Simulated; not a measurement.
# GeAuMg, RPBE: a self-consistent calculation at fixed positions

Program: an electronic-structure code (development build), plane waves with its own PAW datasets. The cell is a known structure type with other elements put in, then strained and with its atoms displaced. It was generated, and needn't be a real material.

## Input

Lengths are in Å, energies in eV and positions fractional. Keys for the starting density, mixing and convergence are left out.

```yaml
crystal:
  lattice:
    - [0.017065, 3.037178, 3.077547]
    - [3.083819, 0.024782, 3.069829]
    - [3.086209, 3.03185, 0.022393]
  atoms:
    - { symbol: Ge, position: [0.911013, 0.059882, 0.045666] }
    - { symbol: Au, position: [0.246045, 0.225473, 0.290822] }
    - { symbol: Mg, position: [0.432423, 0.617253, 0.490443] }
kpoints:
  mp_grid: { grid: [5, 5, 5], shift: [0.0, 0.5, 0.5] }
magnetization:
  spin_polarized: false
scf:
  occupations: { method: fermi_dirac }
  lower_state_search: "off"
hamiltonian:
  pseudopotentials: { kind: paw }
  xc: rpbe
basis:
  ecutwfc: 420
```

## Result

- Free energy: -19390.3081 eV per cell, -6463.4360 eV per atom (its zero depends on the PAW datasets)
- Energy extrapolated to zero smearing: -19390.2902 eV per cell
- Valence electrons: 43
- k-points at the start of the run: 63
- Spin: not polarised

Electrons near each atom are the smooth valence density's integral over a sphere (radii in Å: Ge 1.40, Au 1.40, Mg 1.40). The spheres may overlap, only waves up to 11 Å⁻¹ are summed, and the values aren't ionic charges.

| Atom | Electrons |
|---|---|
| Ge 1 | 13.04 |
| Au 2 | 18.22 |
| Mg 3 | 9.50 |

Long-wave Fourier components of the smooth valence density, as its integral over the cell times exp(-iG·r), in electrons:

| h k l | d, Å | Re | Im |
|---|---|---|---|
| 1 1 1 | 3.551 | 4.16 | 14.1 |
| 1 0 0 | 3.524 | 2.30 | -10.8 |
| 0 0 1 | 3.516 | -0.87 | -16.2 |
| 0 1 0 | 3.512 | 6.28 | -11.8 |
| 0 1 1 | 3.076 | 1.38 | -9.32 |
| 1 1 0 | 3.062 | 4.65 | -2.58 |
| 1 0 1 | 3.022 | 4.15 | 8.66 |
| 1 2 1 | 2.175 | 18.1 | -7.97 |
| 1 0 -1 | 2.165 | 18.4 | 10.1 |
| 1 1 2 | 2.163 | 20.6 | -6.69 |
| 2 1 1 | 2.162 | 20.8 | 3.98 |
| 1 -1 0 | 2.149 | 14.7 | 10.6 |
| 0 1 -1 | 2.140 | 18.9 | -1.82 |
| 1 2 2 | 1.859 | 0.65 | -6.36 |

This state isn't known to be the ground state.
